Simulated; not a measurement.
# Co3S2Sc2, PBE: a self-consistent calculation at fixed positions

Program: an electronic-structure code (development build), plane waves with its own PAW datasets. The cell is a known structure type with other elements put in, at an estimated volume. It was generated, and needn't be a real material.

## Input

Lengths are in Å, energies in eV and positions fractional. Keys for the starting density, mixing and convergence are left out.

```yaml
crystal:
  lattice:
    - [2.586268, 4.479542, 0.0]
    - [-2.586268, 4.479542, 0.0]
    - [0.0, -2.986358, 4.224807]
  atoms:
    - { symbol: Co, position: [0.0, 0.0, 0.5] }
    - { symbol: Co, position: [0.5, 0.0, 0.5] }
    - { symbol: Co, position: [0.0, 0.5, 0.5] }
    - { symbol: S, position: [0.283, 0.283, 0.849] }
    - { symbol: S, position: [0.717, 0.717, 0.151] }
    - { symbol: Sc, position: [0.5, 0.5, 0.5] }
    - { symbol: Sc, position: [0.0, 0.0, 0.0] }
kpoints:
  mp_grid: { grid: [4, 4, 4], shift: [0.0, 0.0, 0.0] }
magnetization:
  spin_polarized: false
scf:
  occupations: { method: gaussian, width: 0.0564 }
  lower_state_search: "off"
hamiltonian:
  pseudopotentials: { kind: paw }
  xc: pbe
basis:
  ecutwfc: 420
```

## Result

- Free energy: -21459.2699 eV per cell, -3065.6100 eV per atom (its zero depends on the PAW datasets)
- Energy extrapolated to zero smearing: -21459.2690 eV per cell
- Valence electrons: 85
- k-points at the start of the run: 13
- Spin: not polarised

Electrons near each atom are the smooth valence density's integral over a sphere (radii in Å: Co 1.39, S 1.32, Sc 1.40). The spheres may overlap, only waves up to 11 Å⁻¹ are summed, and the values aren't ionic charges.

| Atom | Electrons |
|---|---|
| Co 1 | 17.53 |
| Co 2 | 17.53 |
| Co 3 | 17.53 |
| S 4 | 5.86 |
| S 5 | 5.86 |
| Sc 6 | 9.77 |
| Sc 7 | 9.72 |

Long-wave Fourier components of the smooth valence density, as its integral over the cell times exp(-iG·r), in electrons:

| h k l | d, Å | Re | Im |
|---|---|---|---|
| 0 0 1 | 4.225 | -39.0 | 0.00 |
| 1 1 -1 | 4.223 | 12.9 | 0.00 |
| 0 1 0 | 4.223 | 12.9 | 0.00 |
| 1 0 0 | 4.223 | 12.9 | 0.00 |
| 0 1 -1 | 3.658 | -5.32 | 0.00 |
| 1 1 0 | 3.658 | -5.32 | 0.00 |
| 1 0 -1 | 3.658 | -5.32 | 0.00 |
| 1 1 -2 | 2.587 | 1.94 | 0.00 |
| 0 1 1 | 2.587 | 1.94 | 0.00 |
| 1 0 1 | 2.587 | 1.94 | 0.00 |
| 1 2 -1 | 2.586 | 3.23 | 0.00 |
| 2 1 -1 | 2.586 | 3.23 | 0.00 |
| 1 -1 0 | 2.586 | 3.23 | 0.00 |
| 0 1 -2 | 2.206 | 8.04 | 0.00 |

This state isn't known to be the ground state.
